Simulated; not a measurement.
# SrF2, r2SCAN: a self-consistent calculation at fixed positions

Program: an electronic-structure code (development build), plane waves with its own PAW datasets. The cell matches entry 9009043 of the Crystallography Open Database, at 0.969 times its volume per atom.

## Input

Lengths are in Å, energies in eV and positions fractional. Keys for the starting density, mixing and convergence are left out.

```yaml
crystal:
  lattice:
    - [0.0, 2.86948599, 2.86948599]
    - [2.86948599, 0.0, 2.86948599]
    - [2.86948599, 2.86948599, 0.0]
  atoms:
    - { symbol: Sr, position: [0.0, 0.0, 0.0] }
    - { symbol: F, position: [0.25, 0.25, 0.25] }
    - { symbol: F, position: [0.75, 0.75, 0.75] }
kpoints:
  mp_grid: { grid: [5, 5, 5], shift: [0.0, 0.0, 0.0] }
magnetization:
  spin_polarized: false
scf:
  occupations: { method: fermi_dirac }
  lower_state_search: "off"
hamiltonian:
  pseudopotentials: { kind: paw }
  xc: r2scan
basis:
  ecutwfc: 500
```

## Result

- Free energy: -5181.5454 eV per cell, -1727.1818 eV per atom (its zero depends on the PAW datasets)
- Energy extrapolated to zero smearing: -5181.5454 eV per cell
- Valence electrons: 24
- k-points at the start of the run: 10
- Spin: not polarised

Electrons near each atom are the smooth valence density's integral over a sphere (radii in Å: Sr 1.40, F 0.96). The spheres may overlap, only waves up to 11 Å⁻¹ are summed, and the values aren't ionic charges.

| Atom | Electrons |
|---|---|
| Sr 1 | 8.06 |
| F 2 | 6.76 |
| F 3 | 6.76 |

Long-wave Fourier components of the smooth valence density, as its integral over the cell times exp(-iG·r), in electrons:

| h k l | d, Å | Re | Im |
|---|---|---|---|
| 0 0 1 | 3.313 | 5.25 | 0.00 |
| 0 1 0 | 3.313 | 5.25 | 0.00 |
| 1 0 0 | 3.313 | 5.25 | 0.00 |
| 1 1 1 | 3.313 | 5.25 | 0.00 |
| 0 1 1 | 2.869 | -6.47 | 0.00 |
| 1 0 1 | 2.869 | -6.47 | 0.00 |
| 1 1 0 | 2.869 | -6.47 | 0.00 |
| 1 2 1 | 2.029 | 10.6 | 0.00 |
| 2 1 1 | 2.029 | 10.6 | 0.00 |
| 0 1 -1 | 2.029 | 10.6 | 0.00 |
| 1 0 -1 | 2.029 | 10.6 | 0.00 |
| 1 1 2 | 2.029 | 10.6 | 0.00 |
| 1 -1 0 | 2.029 | 10.6 | 0.00 |
| 1 2 2 | 1.730 | 1.50 | 0.00 |

This state isn't known to be the ground state.
